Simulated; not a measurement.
# Ge2Mg4, r2SCAN: a self-consistent calculation at fixed positions

Program: an electronic-structure code (development build), plane waves with its own PAW datasets. The cell is strained, with displaced atoms. It was generated, and needn't be a real material.

## Input

Lengths are in Å, energies in eV and positions fractional. Keys for the starting density, mixing and convergence are left out.

```yaml
crystal:
  lattice:
    - [-3.250217, 6.491813, 3.26391]
    - [3.235404, 0.007561, 3.233976]
    - [3.250921, 3.250236, -0.007956]
  atoms:
    - { symbol: Ge, position: [0.996587, 0.99455, 0.979874] }
    - { symbol: Ge, position: [0.496461, 0.502277, 0.001457] }
    - { symbol: Mg, position: [0.145615, 0.364546, 0.274538] }
    - { symbol: Mg, position: [0.63052, 0.848337, 0.264883] }
    - { symbol: Mg, position: [0.365677, 0.138625, 0.760638] }
    - { symbol: Mg, position: [0.878618, 0.606607, 0.736092] }
kpoints:
  mp_grid: { grid: [3, 5, 5], shift: [0.0, 0.5, 0.0] }
magnetization:
  spin_polarized: false
scf:
  occupations: { method: cold, width: 0.1457 }
  lower_state_search: "off"
hamiltonian:
  pseudopotentials: { kind: paw }
  xc: r2scan
basis:
  ecutwfc: 500
```

## Result

- Free energy: -16313.2774 eV per cell, -2718.8796 eV per atom (its zero depends on the PAW datasets)
- Energy extrapolated to zero smearing: -16313.2774 eV per cell
- Valence electrons: 68
- k-points at the start of the run: 38
- Spin: not polarised

Electrons near each atom are the smooth valence density's integral over a sphere (radii in Å: Ge 1.40, Mg 1.40). The spheres may overlap, only waves up to 11 Å⁻¹ are summed, and the values aren't ionic charges.

| Atom | Electrons |
|---|---|
| Ge 1 | 13.01 |
| Ge 2 | 13.02 |
| Mg 3 | 8.89 |
| Mg 4 | 8.84 |
| Mg 5 | 8.86 |
| Mg 6 | 8.85 |

Long-wave Fourier components of the smooth valence density, as the integral over the cell of the density times exp(-iG·r), in electrons:

| h k l | d, Å | Re | Im |
|---|---|---|---|
| 1 0 0 | 7.513 | -0.12 | -1.10 |
| 1 0 1 | 3.918 | -1.18 | 2.12 |
| 0 1 1 | 3.912 | 2.76 | 1.05 |
| 0 1 0 | 3.904 | -1.72 | -0.11 |
| 0 0 1 | 3.758 | 19.9 | 1.39 |
| 2 0 0 | 3.757 | 18.9 | 1.20 |
| 1 1 1 | 3.745 | 23.8 | 1.95 |
| 1 -1 0 | 3.734 | 25.0 | 0.12 |
| 1 -1 -1 | 3.247 | -8.49 | 0.25 |
| 2 0 1 | 3.246 | -8.20 | 5.55 |
| 1 1 0 | 3.245 | -8.69 | -0.33 |
| 1 0 -1 | 2.989 | -1.06 | -2.69 |
| 2 1 1 | 2.979 | 2.15 | 0.73 |
| 2 -1 0 | 2.971 | -1.47 | -2.88 |

This state isn't known to be the ground state.
